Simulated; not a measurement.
# Li8Te4, r2SCAN: a self-consistent calculation at fixed positions

Program: an electronic-structure code (development build), plane waves with its own PAW datasets. The cell is disordered. It was generated, and needn't be a real material.

## Input

Lengths are in Å, energies in eV and positions fractional. Keys for the starting density, mixing and convergence are left out.

```yaml
crystal:
  lattice:
    - [5.98081, -0.17051, -0.756578]
    - [-0.36698, 6.336342, -0.790638]
    - [-0.48711, -0.989058, 7.577029]
  atoms:
    - { symbol: Li, position: [0.523054, 0.464882, 0.061274] }
    - { symbol: Li, position: [0.135676, 0.707888, 0.048148] }
    - { symbol: Li, position: [0.506622, 0.0047, 0.997695] }
    - { symbol: Li, position: [0.16681, 0.08925, 0.706422] }
    - { symbol: Li, position: [0.914329, 0.26997, 0.973934] }
    - { symbol: Li, position: [0.839596, 0.658612, 0.703485] }
    - { symbol: Li, position: [0.584048, 0.245566, 0.633108] }
    - { symbol: Li, position: [0.879599, 0.978547, 0.276268] }
    - { symbol: Te, position: [0.947962, 0.55507, 0.339902] }
    - { symbol: Te, position: [0.29308, 0.246348, 0.283569] }
    - { symbol: Te, position: [0.48057, 0.809518, 0.385207] }
    - { symbol: Te, position: [0.317152, 0.644597, 0.676325] }
kpoints:
  mp_grid: { grid: [3, 3, 3], shift: [0.5, 0.5, 0.0] }
magnetization:
  spin_polarized: false
scf:
  occupations: { method: gaussian, width: 0.0587 }
  lower_state_search: "off"
hamiltonian:
  pseudopotentials: { kind: paw }
  xc: r2scan
basis:
  ecutwfc: 500
```

## Result

- Free energy: -29624.0481 eV per cell, -2468.6707 eV per atom (its zero depends on the PAW datasets)
- Energy extrapolated to zero smearing: -29624.0443 eV per cell
- Valence electrons: 88
- k-points at the start of the run: 14
- Spin: not polarised

Electrons near each atom are the smooth valence density's integral over a sphere (radii in Å: Li 1.40, Te 1.40). The spheres may overlap, only waves up to 11 Å⁻¹ are summed, and the values aren't ionic charges.

| Atom | Electrons |
|---|---|
| Li 1 | 2.53 |
| Li 2 | 2.47 |
| Li 3 | 2.51 |
| Li 4 | 2.34 |
| Li 5 | 2.53 |
| Li 6 | 2.44 |
| Li 7 | 2.48 |
| Li 8 | 2.49 |
| Te 9 | 14.13 |
| Te 10 | 14.11 |
| Te 11 | 14.13 |
| Te 12 | 14.13 |

Long-wave Fourier components of the smooth valence density, as the integral over the cell of the density times exp(-iG·r), in electrons:

| h k l | d, Å | Re | Im |
|---|---|---|---|
| 0 0 1 | 7.259 | -21.4 | -19.8 |
| 0 1 0 | 6.153 | -13.8 | 12.6 |
| 1 0 0 | 5.885 | -9.00 | -20.1 |
| 0 1 -1 | 5.460 | 13.5 | -12.3 |
| 1 0 -1 | 5.121 | 4.60 | 9.13 |
| 1 -1 0 | 4.535 | -9.67 | 6.95 |
| 0 1 1 | 4.180 | -2.49 | -12.4 |
| 1 0 1 | 4.168 | 5.95 | 2.06 |
| 1 1 -1 | 4.105 | 11.4 | -24.0 |
| 1 1 0 | 4.018 | -12.3 | -3.99 |
| 1 -1 1 | 3.908 | -2.11 | -10.5 |
| 1 -1 -1 | 3.787 | 12.6 | -0.88 |
| 0 0 2 | 3.629 | -18.5 | 11.3 |
| 0 1 -2 | 3.566 | 8.50 | 0.99 |

This state isn't known to be the ground state.
